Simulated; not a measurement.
# S5As2Tl2Se, a composed functional: a self-consistent calculation at fixed positions

Program: an electronic-structure code (development build), plane waves with its own PAW datasets. The cell is a crystal's, with a point defect. It was generated, and needn't be a real material.

## Input

Lengths are in Å, energies in eV and positions fractional. Keys for the starting density, mixing and convergence are left out.

```yaml
crystal:
  lattice:
    - [-0.002092, 7.086015, -0.000461]
    - [4.081608, -3.544513, 4.636889]
    - [4.079591, 3.542105, -4.636955]
  atoms:
    - { symbol: S, position: [0.498745, 0.300433, 0.320443] }
    - { symbol: S, position: [0.504253, 0.729534, 0.695181] }
    - { symbol: As, position: [0.342413, 0.318523, 0.621407] }
    - { symbol: As, position: [0.641831, 0.653864, 0.315639] }
    - { symbol: Tl, position: [0.972525, 0.709333, 0.70861] }
    - { symbol: Tl, position: [0.010294, 0.283315, 0.27882] }
    - { symbol: S, position: [0.467108, 0.225247, 0.804179] }
    - { symbol: S, position: [0.962037, 0.198756, 0.801093] }
    - { symbol: Se, position: [0.547127, 0.79286, 0.207864] }
    - { symbol: S, position: [0.010499, 0.746148, 0.230744] }
kpoints:
  mp_grid: { grid: [3, 3, 3], shift: [0.0, 0.5, 0.5] }
magnetization:
  spin_polarized: false
scf:
  occupations: { method: cold, width: 0.0247 }
  lower_state_search: "off"
hamiltonian:
  pseudopotentials: { kind: paw }
  xc: { exchange: r2scan, correlation: pbesol }
basis:
  ecutwfc: 500
```

## Result

- Free energy: -42711.2175 eV per cell, -4271.1218 eV per atom (its zero depends on the PAW datasets)
- Energy extrapolated to zero smearing: -42711.2175 eV per cell
- Valence electrons: 102
- k-points at the start of the run: 14
- Spin: not polarised

Electrons near each atom are the smooth valence density's integral over a sphere (radii in Å: S 1.32, As 1.40, Tl 1.40, Se 1.40). The spheres may overlap, only waves up to 11 Å⁻¹ are summed, and the values aren't ionic charges.

| Atom | Electrons |
|---|---|
| S 1 | 5.98 |
| S 2 | 5.22 |
| As 3 | 14.86 |
| As 4 | 15.07 |
| Tl 5 | 11.11 |
| Tl 6 | 11.10 |
| S 7 | 5.20 |
| S 8 | 5.30 |
| Se 9 | 15.57 |
| S 10 | 5.34 |

Long-wave Fourier components of the smooth valence density, as its integral over the cell times exp(-iG·r), in electrons:

| h k l | d, Å | Re | Im |
|---|---|---|---|
| 0 0 1 | 6.127 | -15.8 | -12.2 |
| 0 1 0 | 6.127 | -14.1 | 8.29 |
| 1 -1 1 | 5.631 | 8.48 | 2.78 |
| 1 0 0 | 5.630 | -12.5 | 4.40 |
| 1 -1 0 | 5.352 | 25.9 | 8.47 |
| 1 0 1 | 5.349 | 21.9 | 14.4 |
| 0 1 -1 | 4.637 | -6.03 | 3.07 |
| 0 1 1 | 4.081 | 24.4 | 6.14 |
| 2 -1 1 | 3.543 | 20.8 | 8.31 |
| 1 -2 1 | 3.505 | -7.98 | -7.59 |
| 1 0 -1 | 3.504 | -11.6 | -5.85 |
| 1 -1 2 | 3.504 | -5.68 | -10.9 |
| 1 1 0 | 3.503 | -18.6 | -8.34 |
| 1 -2 0 | 3.305 | -8.64 | 5.83 |

This state isn't known to be the ground state.
